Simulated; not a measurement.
# SnZn, PBE: a self-consistent calculation at fixed positions

Program: an electronic-structure code (development build), plane waves with its own PAW datasets. The system is an isolated atom, molecule or cluster in a periodic box.

## Input

Lengths are in Å, energies in eV and positions fractional. Keys for the starting density, mixing and convergence are left out.

```yaml
crystal:
  lattice:
    - [9.492097, 0.0, 0.0]
    - [0.0, 10.212069, 0.0]
    - [0.0, 0.0, 9.986835]
  atoms:
    - { symbol: Sn, position: [0.176913, 0.162958, 0.909701] }
    - { symbol: Zn, position: [0.473597, 0.327851, 0.833146] }
kpoints:
  mp_grid: { grid: [1, 1, 1], shift: [0.0, 0.0, 0.0] }
magnetization:
  spin_polarized: false
scf:
  occupations: { method: fermi_dirac }
  lower_state_search: "off"
hamiltonian:
  pseudopotentials: { kind: paw }
  xc: pbe
basis:
  ecutwfc: 420
```

## Result

- Free energy: -9339.0667 eV per cell, -4669.5333 eV per atom (its zero depends on the PAW datasets)
- Energy extrapolated to zero smearing: -9338.8779 eV per cell
- Valence electrons: 26
- k-points at the start of the run: 1
- Spin: not polarised

Electrons near each atom are the smooth valence density's integral over a sphere (radii in Å: Sn 1.40, Zn 1.40). The spheres may overlap, only waves up to 11 Å⁻¹ are summed, and the values aren't ionic charges.

| Atom | Electrons |
|---|---|
| Sn 1 | 11.96 |
| Zn 2 | 10.80 |

Long-wave Fourier components of the smooth valence density, as its integral over the cell times exp(-iG·r), in electrons:

| h k l | d, Å | Re | Im |
|---|---|---|---|
| 0 1 0 | 10.212 | 1.44 | -21.4 |
| 0 0 1 | 9.987 | 16.8 | 17.0 |
| 1 0 0 | 9.492 | -5.50 | -13.6 |
| 0 1 1 | 7.140 | 17.0 | -14.8 |
| 0 1 -1 | 7.140 | -11.3 | -12.8 |
| 1 1 0 | 6.952 | -3.16 | 0.04 |
| 1 -1 0 | 6.952 | 19.0 | -9.82 |
| 1 0 1 | 6.880 | 6.66 | -16.7 |
| 1 0 -1 | 6.880 | -8.35 | -3.73 |
| 1 1 1 | 5.706 | -7.05 | -3.69 |
| 1 1 -1 | 5.706 | -0.17 | -2.80 |
| 1 -1 1 | 5.706 | 20.9 | 6.77 |
| 1 -1 -1 | 5.706 | 5.13 | -16.9 |
| 0 2 0 | 5.106 | -10.9 | -1.32 |

This state isn't known to be the ground state.
